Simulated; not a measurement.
# Br8SbI3, BLYP: a self-consistent calculation at fixed positions

Program: an electronic-structure code (development build), plane waves with its own PAW datasets. The cell is a known structure type with other elements put in, then strained and with its atoms displaced. It was generated, and needn't be a real material.

## Input

Lengths are in Å, energies in eV and positions fractional. Keys for the starting density, mixing and convergence are left out.

```yaml
crystal:
  lattice:
    - [7.169267, 0.0035, -0.008558]
    - [1.056694, 7.112398, 0.007511]
    - [0.974032, 0.091061, 7.803154]
  atoms:
    - { symbol: Br, position: [0.475568, 0.234183, 0.909823] }
    - { symbol: Br, position: [0.483166, 0.749982, 0.093781] }
    - { symbol: Br, position: [0.834754, 0.22367, 0.482821] }
    - { symbol: Br, position: [0.167425, 0.763029, 0.514614] }
    - { symbol: Br, position: [0.720438, 0.724657, 0.411228] }
    - { symbol: Br, position: [0.301754, 0.283807, 0.535209] }
    - { symbol: Sb, position: [0.007585, 0.485137, 0.50876] }
    - { symbol: I, position: [0.029901, 0.991662, 0.986509] }
    - { symbol: I, position: [0.652911, 0.251532, 0.132704] }
    - { symbol: I, position: [0.337588, 0.771841, 0.829676] }
    - { symbol: Br, position: [0.109392, 0.480901, 0.186722] }
    - { symbol: Br, position: [0.88787, 0.567535, 0.778485] }
kpoints:
  mp_grid: { grid: [3, 3, 3], shift: [0.5, 0.5, 0.0] }
magnetization:
  spin_polarized: false
scf:
  occupations: { method: fermi_dirac }
  lower_state_search: "off"
hamiltonian:
  pseudopotentials: { kind: paw }
  xc: blyp
basis:
  ecutwfc: 420
```

## Result

- Free energy: -51449.9064 eV per cell, -4287.4922 eV per atom (its zero depends on the PAW datasets)
- Energy extrapolated to zero smearing: -51449.9052 eV per cell
- Valence electrons: 122
- k-points at the start of the run: 14
- Spin: not polarised

Electrons near each atom are the smooth valence density's integral over a sphere (radii in Å: Br 1.40, Sb 1.40, I 1.40). The spheres may overlap, only waves up to 11 Å⁻¹ are summed, and the values aren't ionic charges.

| Atom | Electrons |
|---|---|
| Br 1 | 6.19 |
| Br 2 | 6.10 |
| Br 3 | 6.14 |
| Br 4 | 6.18 |
| Br 5 | 6.07 |
| Br 6 | 6.16 |
| Sb 7 | 13.49 |
| I 8 | 15.03 |
| I 9 | 15.12 |
| I 10 | 15.07 |
| Br 11 | 6.11 |
| Br 12 | 6.28 |

Long-wave Fourier components of the smooth valence density, as its integral over the cell times exp(-iG·r), in electrons:

| h k l | d, Å | Re | Im |
|---|---|---|---|
| 0 0 1 | 7.804 | 10.1 | 2.26 |
| 0 1 0 | 7.111 | -7.54 | 1.34 |
| 1 0 0 | 7.040 | 11.9 | -5.17 |
| 1 0 1 | 5.569 | 1.07 | 0.36 |
| 1 1 0 | 5.410 | 14.0 | -0.89 |
| 0 1 1 | 5.290 | 8.33 | 2.56 |
| 0 1 -1 | 5.223 | 41.1 | -3.20 |
| 1 0 -1 | 4.942 | -32.7 | -3.05 |
| 1 -1 0 | 4.676 | -24.8 | -4.85 |
| 1 1 1 | 4.674 | 42.7 | 0.26 |
| 1 1 -1 | 4.249 | 22.0 | -1.92 |
| 1 -1 1 | 4.143 | 10.2 | -8.53 |
| 0 0 2 | 3.902 | 24.7 | -0.60 |
| 1 -1 -1 | 3.891 | 5.32 | -4.27 |

This state isn't known to be the ground state.
